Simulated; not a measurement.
# Cs2Sb2O4, r2SCAN with spin-orbit coupling: a self-consistent calculation at fixed positions

Program: an electronic-structure code (development build), plane waves with its own PAW datasets. The cell matches entry 2007633 of the Crystallography Open Database, at 0.993 times its volume per atom.

## Input

Lengths are in Å, energies in eV and positions fractional. Keys for the starting density, mixing and convergence are left out.

```yaml
crystal:
  lattice:
    - [4.041977, 4.875137, 0.0]
    - [4.041977, -4.875137, 0.0]
    - [2.940058, 0.0, -4.723401]
  atoms:
    - { symbol: Cs, position: [0.64782, 0.35218, 0.75] }
    - { symbol: Cs, position: [0.35218, 0.64782, 0.25] }
    - { symbol: Sb, position: [0.08025, 0.91975, 0.75] }
    - { symbol: Sb, position: [0.91975, 0.08025, 0.25] }
    - { symbol: O, position: [0.7868, 0.8742, 0.7015] }
    - { symbol: O, position: [0.1258, 0.2132, 0.7985] }
    - { symbol: O, position: [0.2132, 0.1258, 0.2985] }
    - { symbol: O, position: [0.8742, 0.7868, 0.2015] }
kpoints:
  mp_grid: { grid: [3, 3, 4], shift: [0.5, 0.5, 0.0] }
magnetization:
  noncollinear: true
  spin_orbit: true
scf:
  occupations: { method: cold, width: 0.2916 }
hamiltonian:
  pseudopotentials: { kind: paw_fr }
  xc: r2scan
basis:
  ecutwfc: 500
```

## Result

- Free energy: -26599.6277 eV per cell, -3324.9535 eV per atom (its zero depends on the PAW datasets)
- Energy extrapolated to zero smearing: -26599.6277 eV per cell
- Valence electrons: 72
- k-points at the start of the run: 14
- Spin: spinor wavefunctions, with every site's spin moment under 0.01 μB

Electrons near each atom are the smooth valence density's integral over a sphere (radii in Å: Cs 1.40, Sb 1.40, O 0.95). The spheres may overlap, only waves up to 11 Å⁻¹ are summed, and the values aren't ionic charges.

| Atom | Electrons |
|---|---|
| Cs 1 | 6.70 |
| Cs 2 | 6.70 |
| Sb 3 | 13.48 |
| Sb 4 | 13.48 |
| O 5 | 5.74 |
| O 6 | 5.74 |
| O 7 | 5.74 |
| O 8 | 5.74 |

Long-wave Fourier components of the smooth valence density, as the integral over the cell of the density times exp(-iG·r), in electrons:

| h k l | d, Å | Re | Im |
|---|---|---|---|
| 0 1 0 | 5.612 | 24.7 | 0.00 |
| 1 0 0 | 5.612 | 24.7 | 0.00 |
| 1 -1 0 | 4.875 | 27.9 | 0.00 |
| 0 1 1 | 4.769 | -1.18 | 0.00 |
| 1 0 1 | 4.769 | 1.18 | 0.00 |
| 1 1 0 | 3.432 | 16.6 | 0.00 |
| 1 -1 1 | 3.392 | 13.7 | 0.00 |
| 1 -1 -1 | 3.392 | -13.7 | 0.00 |
| 0 2 1 | 3.063 | -28.6 | 0.00 |
| 2 0 1 | 3.063 | 28.6 | 0.00 |
| 0 1 -1 | 3.026 | 0.35 | 0.00 |
| 1 0 -1 | 3.026 | -0.35 | 0.00 |
| 1 -2 0 | 2.937 | 11.8 | 0.00 |
| 2 -1 0 | 2.937 | 11.8 | 0.00 |

This state isn't known to be the ground state.
